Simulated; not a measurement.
# Ca2Ir2O6N, r2SCAN +U: a self-consistent calculation at fixed positions

Program: an electronic-structure code (development build), plane waves with its own PAW datasets. The cell is a crystal's, with a point defect. It was generated, and needn't be a real material.

## Input

Lengths are in Å, energies in eV and positions fractional. Keys for the starting density, mixing and convergence are left out.

```yaml
crystal:
  lattice:
    - [3.240375, -0.013296, 0.017855]
    - [1.641133, -4.993788, -0.004355]
    - [-0.041553, -0.019622, -7.337591]
  atoms:
    - { symbol: Ca, position: [0.273129, 0.499723, 0.743261] }
    - { symbol: Ca, position: [0.717797, 0.519089, 0.24717] }
    - { symbol: Ir, position: [0.999727, 0.984194, 0.996622] }
    - { symbol: Ir, position: [0.006552, 0.996477, 0.497056] }
    - { symbol: O, position: [0.950529, 0.147447, 0.754473] }
    - { symbol: O, position: [0.04852, 0.859137, 0.259775] }
    - { symbol: O, position: [0.622528, 0.750033, 0.959182] }
    - { symbol: O, position: [0.383324, 0.229254, 0.450256] }
    - { symbol: O, position: [0.390089, 0.239399, 0.049018] }
    - { symbol: O, position: [0.660328, 0.740335, 0.547216] }
    - { symbol: "N", position: [0.546505, 0.030459, 0.253831] }
kpoints:
  mp_grid: { grid: [6, 4, 3], shift: [0.0, 0.5, 0.0] }
magnetization:
  spin_polarized: false
scf:
  occupations: { method: fermi_dirac }
  lower_state_search: "off"
hamiltonian:
  pseudopotentials: { kind: paw }
  xc: r2scan
  hubbard:
    projectors: all-electron-ortho-atomic
    sites: [{ species: Ir, l: d, u_eff: 3.53 }]
basis:
  ecutwfc: 500
```

## Result

- Free energy: -31326.2038 eV per cell, -2847.8367 eV per atom (its zero depends on the PAW datasets)
- Energy extrapolated to zero smearing: -31326.1334 eV per cell
- Valence electrons: 95
- k-points at the start of the run: 36
- Spin: not polarised

Electrons near each atom are the smooth valence density's integral over a sphere (radii in Å: Ca 1.40, Ir 1.40, O 0.95, N 1.02). The spheres may overlap, only waves up to 11 Å⁻¹ are summed, and the values aren't ionic charges.

| Atom | Electrons |
|---|---|
| Ca 1 | 8.51 |
| Ca 2 | 8.57 |
| Ir 3 | 16.52 |
| Ir 4 | 16.66 |
| O 5 | 5.78 |
| O 6 | 5.93 |
| O 7 | 5.76 |
| O 8 | 5.75 |
| O 9 | 5.68 |
| O 10 | 5.72 |
| N 11 | 4.72 |

Eigenvalues of the Hubbard occupation matrices (for one spin):

- Ir 3 5d: 0.36 0.39 0.94 0.97 0.97
- Ir 4 5d: 0.36 0.39 0.94 0.97 0.97

Long-wave Fourier components of the smooth valence density, as its integral over the cell times exp(-iG·r), in electrons:

| h k l | d, Å | Re | Im |
|---|---|---|---|
| 0 0 1 | 7.337 | -0.42 | -4.74 |
| 0 1 0 | 4.987 | 23.4 | 1.76 |
| 0 1 1 | 4.135 | 2.17 | -3.66 |
| 0 1 -1 | 4.114 | -2.35 | 4.93 |
| 0 0 2 | 3.669 | 13.1 | 0.86 |
| 1 1 0 | 3.089 | 12.7 | 2.23 |
| 1 0 0 | 3.074 | 11.2 | 1.72 |
| 0 1 2 | 2.963 | 22.4 | 4.17 |
| 0 1 -2 | 2.947 | 22.1 | -0.57 |
| 1 1 -1 | 2.856 | 1.80 | -2.77 |
| 1 0 -1 | 2.848 | -6.20 | -3.47 |
| 1 1 1 | 2.838 | -0.54 | 3.34 |
| 1 0 1 | 2.823 | 4.18 | 4.15 |
| 0 2 0 | 2.494 | 10.3 | -2.09 |

This state isn't known to be the ground state.
